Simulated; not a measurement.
# RbCl3V, ωPBEh: a self-consistent calculation at fixed positions

Program: an electronic-structure code (development build), plane waves with its own PAW datasets. The cell is a known structure type with other elements put in, then strained and with its atoms displaced. It was generated, and needn't be a real material.

## Input

Lengths are in Å, energies in eV and positions fractional. Keys for the starting density, mixing and convergence are left out.

```yaml
crystal:
  lattice:
    - [4.891968, -0.001371, -0.004691]
    - [-0.001371, 4.977128, 0.001167]
    - [-0.004691, 0.001167, 4.989842]
  atoms:
    - { symbol: Rb, position: [0.016335, 0.000325, 0.032495] }
    - { symbol: Cl, position: [0.529227, 0.51307, 0.940825] }
    - { symbol: Cl, position: [0.969017, 0.527777, 0.5142] }
    - { symbol: Cl, position: [0.479945, 0.03616, 0.513675] }
    - { symbol: V, position: [0.509626, 0.544048, 0.498888], spin: 2.0 }
kpoints:
  mp_grid: { grid: [2, 2, 2], shift: [0, 0, 0] }
magnetization:
  spin_polarized: true
scf:
  occupations: { method: gaussian, width: 0.0121 }
hamiltonian:
  pseudopotentials: { kind: paw }
  xc: wpbeh
basis:
  ecutwfc: 420
```

## Result

The hybrid ran on the mesh above. Its free energy and density were then corrected to a 4×4×4 mesh, by adding the change that a PBE run showed between the two meshes.

- Free energy: -9432.3247 eV per cell, -1886.4649 eV per atom (its zero depends on the PAW datasets)
- Valence electrons: 43
- k-points at the start of the run: 8
- Spin: collinear
- Total spin moment of the cell: about 3.0 μB

Electrons near each atom are the smooth valence density's integral over a sphere (radii in Å: Rb 1.40, Cl 1.28, V 1.40). The spheres may overlap, only waves up to 11 Å⁻¹ are summed, and the values aren't ionic charges. The spin moments are the program's own, from other spheres that don't overlap.

| Atom | Electrons | Spin moment, μB |
|---|---|---|
| Rb 1 | 7.45 | 0.00 |
| Cl 2 | 6.36 | 0.02 |
| Cl 3 | 6.35 | 0.02 |
| Cl 4 | 6.30 | 0.01 |
| V 5 | 12.15 | 2.30 |

Long-wave Fourier components of the smooth valence density, as its integral over the cell times exp(-iG·r), in electrons:

| h k l | d, Å | Re | Im |
|---|---|---|---|
| 0 0 1 | 4.990 | -10.2 | 1.63 |
| 0 1 0 | 4.977 | -9.35 | 3.08 |
| 1 0 0 | 4.892 | -9.65 | 1.38 |
| 0 1 1 | 3.525 | 9.62 | -4.55 |
| 0 1 -1 | 3.523 | 9.84 | 0.60 |
| 1 0 -1 | 3.497 | 10.5 | 1.86 |
| 1 0 1 | 3.490 | 9.63 | -3.15 |
| 1 -1 0 | 3.490 | 10.1 | -2.02 |
| 1 1 0 | 3.488 | 9.10 | -4.36 |
| 1 -1 -1 | 2.862 | 4.87 | 0.06 |
| 1 1 -1 | 2.860 | 5.49 | 1.45 |
| 1 -1 1 | 2.857 | 5.31 | -0.20 |
| 1 1 1 | 2.857 | 5.88 | 1.06 |
| 0 0 2 | 2.495 | 17.1 | -0.26 |

This state isn't known to be the ground state.
